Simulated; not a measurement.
# Na2TeC2, r2SCAN: a self-consistent calculation at fixed positions

Program: an electronic-structure code (development build), plane waves with its own PAW datasets. The cell is strained, with displaced atoms. It was generated, and needn't be a real material.

## Input

Lengths are in Å, energies in eV and positions fractional. Keys for the starting density, mixing and convergence are left out.

```yaml
crystal:
  lattice:
    - [-3.008266, 2.966002, 3.009826]
    - [3.003853, -2.965846, 3.005259]
    - [3.021137, 2.978717, -3.00967]
  atoms:
    - { symbol: Na, position: [0.745601, 0.240694, 0.48365] }
    - { symbol: Na, position: [0.25357, 0.756008, 0.505151] }
    - { symbol: Te, position: [0.491161, 0.494264, 0.00483] }
    - { symbol: C, position: [0.892801, 0.893682, 0.997724] }
    - { symbol: C, position: [0.113878, 0.101596, 0.998665] }
kpoints:
  mp_grid: { grid: [4, 4, 4], shift: [0.5, 0.5, 0.0] }
magnetization:
  spin_polarized: false
scf:
  occupations: { method: fermi_dirac, width: 0.0872 }
  lower_state_search: "off"
hamiltonian:
  pseudopotentials: { kind: paw }
  xc: r2scan
basis:
  ecutwfc: 500
```

## Result

- Free energy: -10474.2104 eV per cell, -2094.8421 eV per atom (its zero depends on the PAW datasets)
- Energy extrapolated to zero smearing: -10474.2104 eV per cell
- Valence electrons: 42
- k-points at the start of the run: 32
- Spin: not polarised

Electrons near each atom are the smooth valence density's integral over a sphere (radii in Å: Na 1.40, Te 1.40, C 1.06). The spheres may overlap, only waves up to 11 Å⁻¹ are summed, and the values aren't ionic charges.

| Atom | Electrons |
|---|---|
| Na 1 | 8.16 |
| Na 2 | 8.16 |
| Te 3 | 14.12 |
| C 4 | 4.08 |
| C 5 | 4.12 |

Long-wave Fourier components of the smooth valence density, as its integral over the cell times exp(-iG·r), in electrons:

| h k l | d, Å | Re | Im |
|---|---|---|---|
| 1 0 -1 | 4.260 | -7.80 | -1.14 |
| 0 1 0 | 4.254 | -6.33 | -0.33 |
| 0 0 1 | 4.241 | 3.40 | -0.81 |
| 1 0 0 | 4.228 | -7.54 | -0.74 |
| 0 1 -1 | 4.228 | -6.70 | -0.77 |
| 1 -1 0 | 4.223 | 3.32 | 0.12 |
| 1 -1 -1 | 3.013 | 27.1 | -0.33 |
| 1 1 -1 | 3.007 | -2.58 | 1.45 |
| 1 -1 1 | 2.972 | 26.9 | 0.15 |
| 1 0 -2 | 2.458 | -3.46 | -1.08 |
| 0 1 1 | 2.456 | -6.17 | -0.04 |
| 1 1 -2 | 2.454 | 20.6 | 0.45 |
| 1 1 0 | 2.452 | 20.7 | 0.85 |
| 2 -1 -1 | 2.451 | -4.10 | -0.99 |

This state isn't known to be the ground state.
